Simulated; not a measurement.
# La2N6C3, a composed functional: a self-consistent calculation at fixed positions

Program: an electronic-structure code (development build), plane waves with its own PAW datasets. The cell is a known structure type with other elements put in, at an estimated volume. It was generated, and needn't be a real material.

## Input

Lengths are in Å, energies in eV and positions fractional. Keys for the starting density, mixing and convergence are left out.

```yaml
crystal:
  lattice:
    - [3.258328, 1.8812, 5.083588]
    - [-3.258328, 1.8812, 5.083588]
    - [0.0, -3.762389, 5.083588]
  atoms:
    - { symbol: La, position: [0.1716, 0.1716, 0.1716] }
    - { symbol: La, position: [0.8284, 0.8284, 0.8284] }
    - { symbol: "N", position: [0.8193, 0.4075, 0.0093] }
    - { symbol: "N", position: [0.0093, 0.8193, 0.4075] }
    - { symbol: "N", position: [0.4075, 0.0093, 0.8193] }
    - { symbol: "N", position: [0.9907, 0.5925, 0.1807] }
    - { symbol: "N", position: [0.5925, 0.1807, 0.9907] }
    - { symbol: "N", position: [0.1807, 0.9907, 0.5925] }
    - { symbol: C, position: [0.2975, 0.0, 0.7025] }
    - { symbol: C, position: [0.7025, 0.2975, 0.0] }
    - { symbol: C, position: [0.0, 0.7025, 0.2975] }
kpoints:
  mp_grid: { grid: [4, 4, 4], shift: [0.5, 0.5, 0.5] }
magnetization:
  spin_polarized: false
scf:
  occupations: { method: fermi_dirac }
  lower_state_search: "off"
hamiltonian:
  pseudopotentials: { kind: paw }
  xc: { exchange: r2scan, correlation: pbe }
basis:
  ecutwfc: 500
```

## Result

- Free energy: -15600.4068 eV per cell, -1418.2188 eV per atom (its zero depends on the PAW datasets)
- Energy extrapolated to zero smearing: -15600.4068 eV per cell
- Valence electrons: 64
- k-points at the start of the run: 10
- Spin: not polarised

Electrons near each atom are the smooth valence density's integral over a sphere (radii in Å: La 1.40, N 1.02, C 1.06). The spheres may overlap, only waves up to 11 Å⁻¹ are summed, and the values aren't ionic charges.

| Atom | Electrons |
|---|---|
| La 1 | 8.35 |
| La 2 | 8.35 |
| N 3 | 5.36 |
| N 4 | 5.36 |
| N 5 | 5.36 |
| N 6 | 5.36 |
| N 7 | 5.36 |
| N 8 | 5.36 |
| C 9 | 4.98 |
| C 10 | 4.98 |
| C 11 | 4.98 |

Long-wave Fourier components of the smooth valence density, as the integral over the cell of the density times exp(-iG·r), in electrons:

| h k l | d, Å | Re | Im |
|---|---|---|---|
| 0 0 1 | 5.293 | 13.7 | 0.00 |
| 0 1 0 | 5.293 | 13.7 | 0.00 |
| 1 0 0 | 5.293 | 13.7 | 0.00 |
| 1 1 1 | 5.084 | -2.90 | 0.00 |
| 0 1 1 | 4.536 | -8.35 | 0.00 |
| 1 0 1 | 4.536 | -8.35 | 0.00 |
| 1 1 0 | 4.536 | -8.35 | 0.00 |
| 0 1 -1 | 3.258 | -3.59 | -21.0 |
| 1 -1 0 | 3.258 | -3.59 | -21.0 |
| 1 0 -1 | 3.258 | -3.59 | 21.0 |
| 1 1 2 | 3.159 | 0.03 | 0.00 |
| 1 2 1 | 3.159 | 0.03 | 0.00 |
| 2 1 1 | 3.159 | 0.03 | 0.00 |
| 1 -1 1 | 2.775 | -7.79 | 0.00 |

This state isn't known to be the ground state.
